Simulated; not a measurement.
# Zn8Sb8Sr4, r2SCAN: a self-consistent calculation at fixed positions

Program: an electronic-structure code (development build), plane waves with its own PAW datasets. The cell is a crystal's, with a point defect. It was generated, and needn't be a real material.

## Input

Lengths are in Å, energies in eV and positions fractional. Keys for the starting density, mixing and convergence are left out.

```yaml
crystal:
  lattice:
    - [4.435706, 7.626484, 0.025153]
    - [-4.410587, 7.611981, 0.005565]
    - [0.016794, 0.015205, 7.604002]
  atoms:
    - { symbol: Zn, position: [0.162955, 0.176043, 0.621872] }
    - { symbol: Zn, position: [0.187586, 0.654987, 0.630394] }
    - { symbol: Zn, position: [0.684288, 0.129342, 0.621662] }
    - { symbol: Sb, position: [0.648163, 0.669984, 0.642318] }
    - { symbol: Zn, position: [0.316126, 0.341228, 0.374353] }
    - { symbol: Zn, position: [0.350906, 0.862114, 0.404493] }
    - { symbol: Zn, position: [0.830974, 0.344537, 0.36029] }
    - { symbol: Zn, position: [0.837902, 0.840267, 0.383832] }
    - { symbol: Sr, position: [0.975253, 0.016647, 0.967927] }
    - { symbol: Sr, position: [0.996978, 0.485868, 0.992322] }
    - { symbol: Sr, position: [0.488992, 0.008655, 0.982535] }
    - { symbol: Sr, position: [0.468422, 0.481616, 0.989156] }
    - { symbol: Sb, position: [0.142731, 0.184768, 0.269336] }
    - { symbol: Sb, position: [0.186809, 0.667435, 0.264546] }
    - { symbol: Sb, position: [0.632738, 0.173854, 0.28179] }
    - { symbol: Sb, position: [0.64702, 0.681088, 0.259977] }
    - { symbol: Sb, position: [0.311236, 0.337405, 0.735416] }
    - { symbol: Sb, position: [0.347979, 0.813928, 0.734784] }
    - { symbol: Zn, position: [0.828021, 0.31997, 0.749146] }
    - { symbol: Sb, position: [0.824099, 0.840736, 0.757328] }
kpoints:
  mp_grid: { grid: [3, 3, 3], shift: [0.5, 0.0, 0.0] }
magnetization:
  spin_polarized: false
scf:
  occupations: { method: gaussian, width: 0.0196 }
  lower_state_search: "off"
hamiltonian:
  pseudopotentials: { kind: paw }
  xc: r2scan
basis:
  ecutwfc: 500
```

## Result

- Free energy: -92823.6051 eV per cell, -4641.1803 eV per atom (its zero depends on the PAW datasets)
- Energy extrapolated to zero smearing: -92823.6041 eV per cell
- Valence electrons: 256
- k-points at the start of the run: 14
- Spin: not polarised

Electrons near each atom are the smooth valence density's integral over a sphere (radii in Å: Zn 1.40, Sb 1.40, Sr 1.40). The spheres may overlap, only waves up to 11 Å⁻¹ are summed, and the values aren't ionic charges.

| Atom | Electrons |
|---|---|
| Zn 1 | 11.26 |
| Zn 2 | 11.26 |
| Zn 3 | 11.29 |
| Sb 4 | 13.34 |
| Zn 5 | 11.35 |
| Zn 6 | 11.34 |
| Zn 7 | 11.19 |
| Zn 8 | 11.12 |
| Sr 9 | 8.06 |
| Sr 10 | 8.08 |
| Sr 11 | 8.09 |
| Sr 12 | 8.11 |
| Sb 13 | 13.36 |
| Sb 14 | 13.25 |
| Sb 15 | 13.33 |
| Sb 16 | 13.28 |
| Sb 17 | 13.43 |
| Sb 18 | 13.55 |
| Zn 19 | 11.25 |
| Sb 20 | 13.39 |

Long-wave Fourier components of the smooth valence density, as its integral over the cell times exp(-iG·r), in electrons:

| h k l | d, Å | Re | Im |
|---|---|---|---|
| 1 0 0 | 7.661 | -7.34 | -3.38 |
| 0 1 0 | 7.640 | 0.78 | 0.86 |
| 1 1 0 | 7.619 | -5.70 | 0.04 |
| 0 0 1 | 7.604 | -39.5 | 5.44 |
| 1 0 1 | 5.413 | 3.00 | 2.25 |
| 0 1 -1 | 5.394 | 3.40 | -5.31 |
| 1 1 1 | 5.393 | 0.55 | 3.94 |
| 0 1 1 | 5.385 | -10.4 | 0.87 |
| 1 0 -1 | 5.381 | 4.54 | 3.31 |
| 1 1 -1 | 5.371 | 2.59 | 1.69 |
| 1 -1 0 | 4.423 | 3.16 | 19.8 |
| 2 1 0 | 4.411 | 1.06 | 1.20 |
| 1 2 0 | 4.399 | 1.73 | 5.84 |
| 2 0 0 | 3.831 | -52.9 | 0.53 |

This state isn't known to be the ground state.
